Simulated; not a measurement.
# ClLi2F2, r2SCANh: a self-consistent calculation at fixed positions

Program: an electronic-structure code (development build), plane waves with its own PAW datasets. The cell is a known structure type with other elements put in, then strained and with its atoms displaced. It was generated, and needn't be a real material.

## Input

Lengths are in Å, energies in eV and positions fractional. Keys for the starting density, mixing and convergence are left out.

```yaml
crystal:
  lattice:
    - [-0.030699, 3.234092, 0.001379]
    - [4.040052, -0.038594, -0.033216]
    - [2.046214, 1.595582, -5.123979]
  atoms:
    - { symbol: Cl, position: [0.967724, 0.039252, 0.021866] }
    - { symbol: Li, position: [0.256274, 0.22345, 0.508866] }
    - { symbol: Li, position: [0.758774, 0.689461, 0.551447] }
    - { symbol: F, position: [0.651295, 0.128113, 0.749688] }
    - { symbol: F, position: [0.328465, 0.863045, 0.274471] }
kpoints:
  mp_grid: { grid: [4, 3, 2], shift: [0, 0, 0] }
magnetization:
  spin_polarized: false
scf:
  occupations: { method: fermi_dirac, width: 0.0117 }
hamiltonian:
  pseudopotentials: { kind: paw }
  xc: r2scanh
basis:
  ecutwfc: 500
```

## Result

The hybrid ran on the mesh above. Its free energy and density were then corrected to a 6×5×4 mesh, by adding the change that an r2SCAN run showed between the two meshes.

- Free energy: -3111.9518 eV per cell, -622.3904 eV per atom (its zero depends on the PAW datasets)
- Valence electrons: 27
- k-points at the start of the run: 14
- Spin: not polarised

Electrons near each atom are the smooth valence density's integral over a sphere (radii in Å: Cl 1.28, Li 1.40, F 0.96). The spheres may overlap, only waves up to 11 Å⁻¹ are summed, and the values aren't ionic charges.

| Atom | Electrons |
|---|---|
| Cl 1 | 6.28 |
| Li 2 | 2.82 |
| Li 3 | 2.79 |
| F 4 | 6.75 |
| F 5 | 6.74 |

Long-wave Fourier components of the smooth valence density, as its integral over the cell times exp(-iG·r), in electrons:

| h k l | d, Å | Re | Im |
|---|---|---|---|
| 0 0 1 | 5.107 | 0.09 | 0.17 |
| 0 1 1 | 3.777 | 12.3 | -2.09 |
| 0 1 0 | 3.735 | 12.0 | -1.01 |
| 1 0 0 | 3.083 | -2.18 | 0.35 |
| 1 0 1 | 3.082 | -5.72 | 0.44 |
| 0 1 2 | 2.625 | -5.13 | -0.38 |
| 0 1 -1 | 2.583 | -4.72 | -0.79 |
| 0 0 2 | 2.554 | -4.07 | -0.44 |
| 1 -1 0 | 2.548 | -4.19 | -0.27 |
| 1 1 1 | 2.501 | -3.74 | -0.52 |
| 1 0 -1 | 2.345 | 10.7 | 1.94 |
| 1 0 2 | 2.344 | 9.43 | -1.08 |
| 1 -1 -1 | 2.290 | 0.90 | 1.81 |
| 1 -1 1 | 2.270 | -1.54 | 2.21 |

This state isn't known to be the ground state.
